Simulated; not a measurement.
# Ga3LaPd2, a composed functional: a self-consistent calculation at fixed positions

Program: an electronic-structure code (development build), plane waves with its own PAW datasets. The cell is strained, with displaced atoms. It was generated, and needn't be a real material.

## Input

Lengths are in Å, energies in eV and positions fractional. Keys for the starting density, mixing and convergence are left out.

```yaml
crystal:
  lattice:
    - [5.334903, 0.012021, -0.048427]
    - [-2.657041, 4.664773, -0.023622]
    - [-0.038036, -0.043385, 4.272704]
  atoms:
    - { symbol: Ga, position: [0.489771, 0.006987, 0.492689] }
    - { symbol: Ga, position: [0.50278, 0.49888, 0.494012] }
    - { symbol: Ga, position: [0.006374, 0.502019, 0.49195] }
    - { symbol: La, position: [0.999277, 0.002386, 0.997483] }
    - { symbol: Pd, position: [0.337318, 0.665487, 0.016632], spin: 1.0 }
    - { symbol: Pd, position: [0.661754, 0.312298, 0.999923], spin: 1.0 }
kpoints:
  mp_grid: { grid: [2, 2, 3], shift: [0, 0, 0] }
magnetization:
  spin_polarized: true
scf:
  occupations: { method: fermi_dirac, width: 0.1373 }
hamiltonian:
  pseudopotentials: { kind: paw }
  xc: { exchange: pbe, correlation: pbe, exx: { coeff: 0.116 } }
basis:
  ecutwfc: 420
```

## Result

The hybrid ran on the mesh above. Its free energy and density were then corrected to a 4×4×4 mesh, by adding the change that a PBE run showed between the two meshes.

- Free energy: -31553.6006 eV per cell, -5258.9334 eV per atom (its zero depends on the PAW datasets)
- Valence electrons: 86
- k-points at the start of the run: 8
- Spin: collinear, with every site's spin moment under 0.01 μB

Electrons near each atom are the smooth valence density's integral over a sphere (radii in Å: Ga 1.40, La 1.40, Pd 1.40). The spheres may overlap, only waves up to 11 Å⁻¹ are summed, and the values aren't ionic charges.

| Atom | Electrons |
|---|---|
| Ga 1 | 12.27 |
| Ga 2 | 12.24 |
| Ga 3 | 12.24 |
| La 4 | 8.16 |
| Pd 5 | 17.53 |
| Pd 6 | 17.54 |

Long-wave Fourier components of the smooth valence density, as its integral over the cell times exp(-iG·r), in electrons:

| h k l | d, Å | Re | Im |
|---|---|---|---|
| 0 1 0 | 4.670 | -17.3 | -1.45 |
| 1 0 0 | 4.641 | -19.6 | -0.97 |
| 1 -1 0 | 4.624 | -19.7 | 0.03 |
| 0 0 1 | 4.271 | 3.26 | -2.83 |
| 0 1 -1 | 3.184 | 1.84 | -1.65 |
| 1 0 -1 | 3.184 | 2.09 | -0.19 |
| 1 -1 -1 | 3.146 | -0.34 | 0.67 |
| 1 -1 1 | 3.129 | 1.82 | 3.08 |
| 0 1 1 | 3.120 | 3.93 | 0.58 |
| 1 0 1 | 3.103 | -0.25 | 1.88 |
| 1 1 0 | 2.694 | 15.7 | 1.70 |
| 1 -2 0 | 2.684 | 15.6 | -3.93 |
| 2 -1 0 | 2.667 | 15.5 | 1.11 |
| 0 2 0 | 2.335 | 14.6 | -2.38 |

This state isn't known to be the ground state.
